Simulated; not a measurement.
# K2OsBr6, r2SCAN: a self-consistent calculation at fixed positions

Program: an electronic-structure code (development build), plane waves with its own PAW datasets. The cell is a slab in vacuum. It was generated, and needn't be a real material.

## Input

Lengths are in Å, energies in eV and positions fractional. Keys for the starting density, mixing and convergence are left out.

```yaml
crystal:
  lattice:
    - [7.430938, 0.0, 0.0]
    - [3.358396, -6.125545, 0.0]
    - [0.0, 0.0, 13.165642]
  atoms:
    - { symbol: K, position: [0.291309, 0.290488, 0.056772] }
    - { symbol: K, position: [0.9679, 0.953825, 0.281246] }
    - { symbol: Os, position: [0.30067, 0.295946, 0.385741] }
    - { symbol: Br, position: [0.79307, 0.283238, 0.049425] }
    - { symbol: Br, position: [0.448323, 0.462545, 0.274846] }
    - { symbol: Br, position: [0.445375, 0.977231, 0.280581] }
    - { symbol: Br, position: [0.810531, 0.779905, 0.047095] }
    - { symbol: Br, position: [0.297528, 0.785128, 0.052567] }
    - { symbol: Br, position: [0.969579, 0.45122, 0.280534] }
kpoints:
  mp_grid: { grid: [3, 3, 1], shift: [0.0, 0.5, 0.0] }
magnetization:
  spin_polarized: true
scf:
  occupations: { method: gaussian, width: 0.1532 }
hamiltonian:
  pseudopotentials: { kind: paw }
  xc: r2scan
basis:
  ecutwfc: 500
```

## Result

- Free energy: -31242.2163 eV per cell, -3471.3574 eV per atom (its zero depends on the PAW datasets)
- Energy extrapolated to zero smearing: -31242.1927 eV per cell
- Valence electrons: 76
- k-points at the start of the run: 5
- Spin: collinear
- Total spin moment of the cell: about 2.0 μB

Electrons near each atom are the smooth valence density's integral over a sphere (radii in Å: K 1.40, Os 1.40, Br 1.40). The spheres may overlap, only waves up to 11 Å⁻¹ are summed, and the values aren't ionic charges. The spin moments are the program's own, from other spheres that don't overlap.

| Atom | Electrons | Spin moment, μB |
|---|---|---|
| K 1 | 7.78 | 0.00 |
| K 2 | 7.78 | 0.00 |
| Os 3 | 14.56 | 0.35 |
| Br 4 | 5.89 | 0.50 |
| Br 5 | 6.09 | 0.05 |
| Br 6 | 6.12 | 0.03 |
| Br 7 | 5.90 | 0.48 |
| Br 8 | 5.93 | 0.41 |
| Br 9 | 6.04 | -0.04 |

Long-wave Fourier components of the smooth valence density, as its integral over the cell times exp(-iG·r), in electrons:

| h k l | d, Å | Re | Im |
|---|---|---|---|
| 0 0 1 | 13.166 | 10.7 | -47.5 |
| 0 0 2 | 6.583 | -1.56 | 7.58 |
| 1 0 0 | 6.516 | -2.15 | -16.1 |
| 1 1 0 | 6.188 | -11.1 | 10.1 |
| 0 1 0 | 6.125 | -2.89 | -14.6 |
| 1 0 1 | 5.840 | -7.87 | 9.03 |
| 1 0 -1 | 5.840 | 13.4 | 7.36 |
| 1 1 1 | 5.600 | 13.6 | 1.83 |
| 1 1 -1 | 5.600 | 0.46 | -11.0 |
| 0 1 1 | 5.554 | -7.55 | 9.25 |
| 0 1 -1 | 5.554 | 11.0 | 7.07 |
| 1 0 2 | 4.631 | 7.49 | -4.00 |
| 1 0 -2 | 4.631 | -12.2 | 0.98 |
| 1 1 2 | 4.509 | -9.86 | -7.99 |

This state isn't known to be the ground state.
